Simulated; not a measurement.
# Sr10Sn6, r2SCAN: a self-consistent calculation at fixed positions

Program: an electronic-structure code (development build), plane waves with its own PAW datasets. The cell matches entry 7221339 of the Crystallography Open Database, at 0.996 times its volume per atom.

## Input

Lengths are in Å, energies in eV and positions fractional. Keys for the starting density, mixing and convergence are left out.

```yaml
crystal:
  lattice:
    - [-4.26404231, 4.26404231, 8.0187962]
    - [4.26404231, -4.26404231, 8.0187962]
    - [4.26404231, 4.26404231, -8.0187962]
  atoms:
    - { symbol: Sr, position: [0.0, 0.0, 0.0] }
    - { symbol: Sr, position: [0.5, 0.5, 0.0] }
    - { symbol: Sr, position: [0.8164, 0.3164, 0.8322] }
    - { symbol: Sr, position: [0.3164, 0.4842, 0.5] }
    - { symbol: Sr, position: [0.4842, 0.9842, 0.1678] }
    - { symbol: Sr, position: [0.9842, 0.8164, 0.5] }
    - { symbol: Sr, position: [0.6836, 0.5158, 0.5] }
    - { symbol: Sr, position: [0.1836, 0.6836, 0.1678] }
    - { symbol: Sr, position: [0.0158, 0.1836, 0.5] }
    - { symbol: Sr, position: [0.5158, 0.0158, 0.8322] }
    - { symbol: Sn, position: [0.8801, 0.3801, 0.2602] }
    - { symbol: Sn, position: [0.3801, 0.1199, 0.5] }
    - { symbol: Sn, position: [0.1199, 0.6199, 0.7398] }
    - { symbol: Sn, position: [0.6199, 0.8801, 0.5] }
    - { symbol: Sn, position: [0.25, 0.25, 0.0] }
    - { symbol: Sn, position: [0.75, 0.75, 0.0] }
kpoints:
  mp_grid: { grid: [3, 3, 3], shift: [0.0, 0.0, 0.0] }
magnetization:
  spin_polarized: false
scf:
  occupations: { method: fermi_dirac, width: 0.0545 }
  lower_state_search: "off"
hamiltonian:
  pseudopotentials: { kind: paw }
  xc: r2scan
basis:
  ecutwfc: 500
```

## Result

- Free energy: -71794.6343 eV per cell, -4487.1646 eV per atom (its zero depends on the PAW datasets)
- Energy extrapolated to zero smearing: -71794.5829 eV per cell
- Valence electrons: 184
- k-points at the start of the run: 6
- Spin: not polarised

Electrons near each atom are the smooth valence density's integral over a sphere (radii in Å: Sr 1.40, Sn 1.40). The spheres may overlap, only waves up to 11 Å⁻¹ are summed, and the values aren't ionic charges.

| Atom | Electrons |
|---|---|
| Sr 1 | 8.02 |
| Sr 2 | 8.02 |
| Sr 3 | 8.00 |
| Sr 4 | 8.00 |
| Sr 5 | 8.00 |
| Sr 6 | 8.00 |
| Sr 7 | 8.00 |
| Sr 8 | 8.00 |
| Sr 9 | 8.00 |
| Sr 10 | 8.00 |
| Sn 11 | 12.35 |
| Sn 12 | 12.35 |
| Sn 13 | 12.35 |
| Sn 14 | 12.35 |
| Sn 15 | 12.26 |
| Sn 16 | 12.26 |

Long-wave Fourier components of the smooth valence density, as its integral over the cell times exp(-iG·r), in electrons:

| h k l | d, Å | Re | Im |
|---|---|---|---|
| 1 1 -1 | 8.019 | 21.6 | 0.00 |
| 0 0 1 | 6.030 | -1.44 | 0.00 |
| 1 -1 0 | 6.030 | -1.44 | 0.00 |
| 0 2 -1 | 4.819 | -28.2 | 0.00 |
| 1 1 0 | 4.819 | -28.2 | 0.00 |
| 1 1 -2 | 4.819 | -28.2 | 0.00 |
| 2 0 -1 | 4.819 | -28.2 | 0.00 |
| 1 -1 1 | 4.264 | 11.2 | 0.00 |
| 1 -1 -1 | 4.264 | 11.2 | 0.00 |
| 2 2 -2 | 4.009 | 33.6 | 0.00 |
| 0 2 0 | 3.765 | 1.60 | 0.00 |
| 0 2 -2 | 3.765 | 1.60 | 0.00 |
| 2 0 0 | 3.765 | 1.60 | 0.00 |
| 2 0 -2 | 3.765 | 1.60 | 0.00 |

This state isn't known to be the ground state.
